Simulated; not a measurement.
# Ce2H2Ge2Co2, PBE: a self-consistent calculation at fixed positions

Program: an electronic-structure code (development build), plane waves with its own PAW datasets. The cell is strained, with displaced atoms. It was generated, and needn't be a real material.

## Input

Lengths are in Å, energies in eV and positions fractional. Keys for the starting density, mixing and convergence are left out.

```yaml
crystal:
  lattice:
    - [3.960863, -0.008923, 0.026886]
    - [-0.008923, 3.956073, -0.090183]
    - [0.051476, -0.172665, 7.488052]
  atoms:
    - { symbol: Ce, position: [0.27962, 0.19547, 0.671927], spin: 1.0 }
    - { symbol: Ce, position: [0.77489, 0.802699, 0.339968], spin: 1.0 }
    - { symbol: H, position: [0.272153, 0.751004, 0.48806] }
    - { symbol: H, position: [0.778156, 0.233787, 0.493635] }
    - { symbol: Ge, position: [0.179271, 0.254055, 0.130625] }
    - { symbol: Ge, position: [0.742591, 0.763434, 0.822341] }
    - { symbol: Co, position: [0.740015, 0.206934, 0.033181], spin: 3.0 }
    - { symbol: Co, position: [0.178546, 0.772381, 0.022076], spin: 3.0 }
kpoints:
  mp_grid: { grid: [5, 5, 3], shift: [0.5, 0.0, 0.0] }
magnetization:
  spin_polarized: true
scf:
  occupations: { method: fermi_dirac }
hamiltonian:
  pseudopotentials: { kind: paw }
  xc: pbe
basis:
  ecutwfc: 420
```

## Result

- Free energy: -32026.7692 eV per cell, -4003.3461 eV per atom (its zero depends on the PAW datasets)
- Energy extrapolated to zero smearing: -32026.5829 eV per cell
- Valence electrons: 88
- k-points at the start of the run: 38
- Spin: collinear
- Total spin moment of the cell: about 0.6 μB

Electrons near each atom are the smooth valence density's integral over a sphere (radii in Å: Ce 1.40, H 0.66, Ge 1.40, Co 1.39). The spheres may overlap, only waves up to 11 Å⁻¹ are summed, and the values aren't ionic charges. The spin moments are the program's own, from other spheres that don't overlap.

| Atom | Electrons | Spin moment, μB |
|---|---|---|
| Ce 1 | 9.38 | 0.37 |
| Ce 2 | 9.43 | 0.07 |
| H 3 | 0.69 | 0.00 |
| H 4 | 0.71 | 0.00 |
| Ge 5 | 14.35 | 0.00 |
| Ge 6 | 13.23 | 0.00 |
| Co 7 | 17.45 | 0.00 |
| Co 8 | 17.30 | 0.00 |

Long-wave Fourier components of the smooth valence density, as its integral over the cell times exp(-iG·r), in electrons:

| h k l | d, Å | Re | Im |
|---|---|---|---|
| 0 0 1 | 7.482 | 34.3 | -3.13 |
| 1 0 0 | 3.961 | 9.43 | 2.50 |
| 0 1 0 | 3.953 | 11.1 | 0.37 |
| 0 0 2 | 3.741 | 14.0 | -11.1 |
| 0 1 -1 | 3.563 | 12.2 | -2.55 |
| 1 0 1 | 3.520 | 2.47 | -7.28 |
| 1 0 -1 | 3.481 | 13.4 | 5.05 |
| 0 1 1 | 3.431 | -5.00 | -2.29 |
| 1 -1 0 | 2.804 | 1.49 | 0.17 |
| 1 1 0 | 2.792 | -0.67 | 5.32 |
| 0 1 -2 | 2.781 | 27.3 | -2.83 |
| 1 0 2 | 2.738 | -15.5 | -8.32 |
| 1 0 -2 | 2.701 | 24.2 | 0.28 |
| 1 -1 1 | 2.662 | -10.1 | 5.13 |

This state isn't known to be the ground state. An open f shell has many self-consistent states, and a run often ends in a higher one.
